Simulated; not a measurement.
# Nd2I6, PBE: a self-consistent calculation at fixed positions

Program: an electronic-structure code (development build), plane waves with its own PAW datasets. The cell is a known structure type with other elements put in, at an estimated volume. It was generated, and needn't be a real material.

## Input

Lengths are in Å, energies in eV and positions fractional. Keys for the starting density, mixing and convergence are left out.

```yaml
crystal:
  lattice:
    - [0.0, 4.37944955, 0.0]
    - [7.08877819, -2.18972428, 0.0]
    - [0.0, 0.0, -10.12393559]
  atoms:
    - { symbol: Nd, position: [0.2562, 0.5124, 0.75] }
    - { symbol: Nd, position: [0.7438, 0.4876, 0.25] }
    - { symbol: I, position: [0.9211, 0.8422, 0.75] }
    - { symbol: I, position: [0.0789, 0.1578, 0.25] }
    - { symbol: I, position: [0.3557, 0.7114, 0.0661] }
    - { symbol: I, position: [0.6443, 0.2886, 0.5661] }
    - { symbol: I, position: [0.3557, 0.7114, 0.4339] }
    - { symbol: I, position: [0.6443, 0.2886, 0.9339] }
kpoints:
  mp_grid: { grid: [4, 3, 2], shift: [0.0, 0.0, 0.5] }
magnetization:
  spin_polarized: true
scf:
  occupations: { method: fermi_dirac }
hamiltonian:
  pseudopotentials: { kind: paw }
  xc: pbe
basis:
  ecutwfc: 420
```

## Result

- Free energy: -59750.6321 eV per cell, -7468.8290 eV per atom (its zero depends on the PAW datasets)
- Energy extrapolated to zero smearing: -59750.5618 eV per cell
- Valence electrons: 130
- k-points at the start of the run: 7
- Spin: collinear
- Total spin moment of the cell: about 6.1 μB

Electrons near each atom are the smooth valence density's integral over a sphere (radii in Å: Nd 1.40, I 1.40). The spheres may overlap, only waves up to 11 Å⁻¹ are summed, and the values aren't ionic charges. The spin moments are the program's own, from other spheres that don't overlap.

| Atom | Electrons | Spin moment, μB |
|---|---|---|
| Nd 1 | 11.38 | 3.19 |
| Nd 2 | 11.38 | 3.19 |
| I 3 | 15.10 | -0.06 |
| I 4 | 15.10 | -0.06 |
| I 5 | 15.10 | -0.06 |
| I 6 | 15.10 | -0.06 |
| I 7 | 15.10 | -0.06 |
| I 8 | 15.10 | -0.06 |

Long-wave Fourier components of the smooth valence density, as its integral over the cell times exp(-iG·r), in electrons:

| h k l | d, Å | Re | Im |
|---|---|---|---|
| 0 1 0 | 7.089 | -21.3 | 0.00 |
| 0 1 1 | 5.807 | -3.33 | 0.00 |
| 0 1 -1 | 5.807 | 3.33 | 0.00 |
| 0 0 2 | 5.062 | -10.5 | 0.00 |
| 1 0 0 | 4.184 | -9.66 | 0.00 |
| 1 -1 0 | 4.184 | -9.66 | 0.00 |
| 0 1 2 | 4.120 | -4.32 | 0.00 |
| 0 1 -2 | 4.120 | -4.32 | 0.00 |
| 1 0 1 | 3.867 | -10.4 | 0.00 |
| 1 0 -1 | 3.867 | 10.4 | 0.00 |
| 1 -1 1 | 3.867 | 10.4 | 0.00 |
| 1 -1 -1 | 3.867 | -10.4 | 0.00 |
| 0 2 0 | 3.544 | -34.4 | 0.00 |
| 0 2 1 | 3.345 | -26.3 | 0.00 |

This state isn't known to be the ground state. An open f shell has many self-consistent states, and a run often ends in a higher one.
